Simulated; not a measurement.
# Y2O4Cu2, r2SCAN: a self-consistent calculation at fixed positions

Program: an electronic-structure code (development build), plane waves with its own PAW datasets. The cell is a slab in vacuum. It was generated, and needn't be a real material.

## Input

Lengths are in Å, energies in eV and positions fractional. Keys for the starting density, mixing and convergence are left out.

```yaml
crystal:
  lattice:
    - [3.459332, 0.0, 0.0]
    - [1.744952, 3.071413, 0.0]
    - [0.0, 0.0, 26.59115861]
  atoms:
    - { symbol: "Y", position: [0.966435, 0.954638, 0.63492736] }
    - { symbol: "Y", position: [0.009472, 0.957614, 0.42603717] }
    - { symbol: O, position: [0.267751, 0.212877, 0.68034488] }
    - { symbol: O, position: [0.668808, 0.597791, 0.46167459] }
    - { symbol: O, position: [0.323999, 0.240725, 0.39327647] }
    - { symbol: O, position: [0.630169, 0.545436, 0.60263676] }
    - { symbol: Cu, position: [0.351683, 0.354949, 0.31965512] }
    - { symbol: Cu, position: [0.636338, 0.624634, 0.53195545] }
kpoints:
  mp_grid: { grid: [6, 6, 1], shift: [0.5, 0.0, 0.0] }
magnetization:
  spin_polarized: false
scf:
  occupations: { method: cold, width: 0.2124 }
  lower_state_search: "off"
hamiltonian:
  pseudopotentials: { kind: paw }
  xc: r2scan
efield:
  axis: 3
  dipole_correction: true
  amplitude: 0.118
basis:
  ecutwfc: 500
```

## Result

- Free energy: -23261.4041 eV per cell, -2907.6755 eV per atom (its zero depends on the PAW datasets)
- Energy extrapolated to zero smearing: -23261.4167 eV per cell
- Valence electrons: 84
- k-points at the start of the run: 18
- Spin: not polarised

Electrons near each atom are the smooth valence density's integral over a sphere (radii in Å: Y 1.40, O 0.95, Cu 1.40). The spheres may overlap, only waves up to 11 Å⁻¹ are summed, and the values aren't ionic charges.

| Atom | Electrons |
|---|---|
| Y 1 | 9.25 |
| Y 2 | 9.27 |
| O 3 | 5.57 |
| O 4 | 5.80 |
| O 5 | 5.80 |
| O 6 | 5.81 |
| Cu 7 | 18.09 |
| Cu 8 | 18.75 |

Long-wave Fourier components of the smooth valence density, as its integral over the cell times exp(-iG·r), in electrons:

| h k l | d, Å | Re | Im |
|---|---|---|---|
| 0 0 1 | 26.591 | -61.2 | -6.20 |
| 0 0 2 | 13.296 | 14.6 | 3.36 |
| 0 0 3 | 8.864 | 14.8 | 5.59 |
| 0 0 4 | 6.648 | -9.88 | -9.48 |
| 0 0 5 | 5.318 | -9.40 | 3.42 |
| 0 0 6 | 4.432 | 14.0 | 4.31 |
| 0 0 7 | 3.799 | 1.07 | -1.68 |
| 0 0 8 | 3.324 | -15.7 | -12.5 |
| 0 1 0 | 3.071 | -15.9 | -3.44 |
| 0 1 1 | 3.051 | 0.45 | 1.02 |
| 0 1 -1 | 3.051 | 24.5 | -12.2 |
| 1 1 0 | 3.021 | -2.22 | -4.30 |
| 1 0 0 | 3.008 | -15.7 | -1.16 |
| 1 1 1 | 3.001 | 16.1 | 16.6 |

This state isn't known to be the ground state.
